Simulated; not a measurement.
# Nd2Li2Sb2, PBE +U: a self-consistent calculation at fixed positions

Program: an electronic-structure code (development build), plane waves with its own PAW datasets. The cell is a known structure type with other elements put in, at an estimated volume. It was generated, and needn't be a real material.

## Input

Lengths are in Å, energies in eV and positions fractional. Keys for the starting density, mixing and convergence are left out.

```yaml
crystal:
  lattice:
    - [4.72685833, 0.0, 0.0]
    - [-2.36342967, 4.09357967, 0.0]
    - [0.0, 0.0, 7.66834388]
  atoms:
    - { symbol: Nd, position: [0.3333, 0.6667, 0.0], spin: 3.0 }
    - { symbol: Nd, position: [0.6666, 0.3333, 0.5], spin: -3.0 }
    - { symbol: Li, position: [0.0, 0.0, 0.159] }
    - { symbol: Li, position: [0.0, 0.0, 0.659] }
    - { symbol: Sb, position: [0.3333, 0.6667, 0.391] }
    - { symbol: Sb, position: [0.6666, 0.3333, 0.891] }
kpoints:
  mp_grid: { grid: [5, 5, 3], shift: [0.0, 0.0, 0.5] }
magnetization:
  spin_polarized: true
scf:
  occupations: { method: fermi_dirac }
hamiltonian:
  pseudopotentials: { kind: paw }
  xc: pbe
  hubbard:
    projectors: all-electron-ortho-atomic
    sites: [{ species: Nd, l: f, u: 6.34, j: 0.78 }]
basis:
  ecutwfc: 420
```

## Result

- Free energy: -28042.8941 eV per cell, -4673.8157 eV per atom (its zero depends on the PAW datasets)
- Energy extrapolated to zero smearing: -28042.8414 eV per cell
- Valence electrons: 64
- k-points at the start of the run: 38
- Spin: collinear
- Total spin moment of the cell: about 0.0 μB

Electrons near each atom are the smooth valence density's integral over a sphere (radii in Å: Nd 1.40, Li 1.40, Sb 1.40). The spheres may overlap, only waves up to 11 Å⁻¹ are summed, and the values aren't ionic charges. The spin moments are the program's own, from other spheres that don't overlap.

| Atom | Electrons | Spin moment, μB |
|---|---|---|
| Nd 1 | 11.68 | 3.04 |
| Nd 2 | 11.68 | -3.04 |
| Li 3 | 2.59 | 0.05 |
| Li 4 | 2.59 | -0.05 |
| Sb 5 | 13.40 | 0.01 |
| Sb 6 | 13.40 | -0.01 |

Long-wave Fourier components of the smooth valence density, as its integral over the cell times exp(-iG·r), in electrons:

| h k l | d, Å | Re | Im |
|---|---|---|---|
| 1 -1 0 | 4.094 | -15.7 | -0.01 |
| 0 1 0 | 4.094 | -15.7 | 0.00 |
| 1 0 0 | 4.094 | -15.7 | -0.01 |
| 0 0 2 | 3.834 | 19.5 | 17.1 |
| 1 -1 1 | 3.611 | 11.2 | 0.02 |
| 1 -1 -1 | 3.611 | -11.2 | 0.01 |
| 0 1 1 | 3.611 | 11.2 | 0.02 |
| 0 1 -1 | 3.611 | -11.2 | 0.02 |
| 1 0 1 | 3.611 | -11.2 | -0.02 |
| 1 0 -1 | 3.611 | 11.2 | -0.01 |
| 1 -1 2 | 2.798 | -9.00 | -11.4 |
| 1 -1 -2 | 2.798 | -9.00 | 11.3 |
| 0 1 2 | 2.798 | -9.00 | -11.3 |
| 0 1 -2 | 2.798 | -9.00 | 11.3 |

This state isn't known to be the ground state. An open f shell has many self-consistent states, and a run often ends in a higher one.
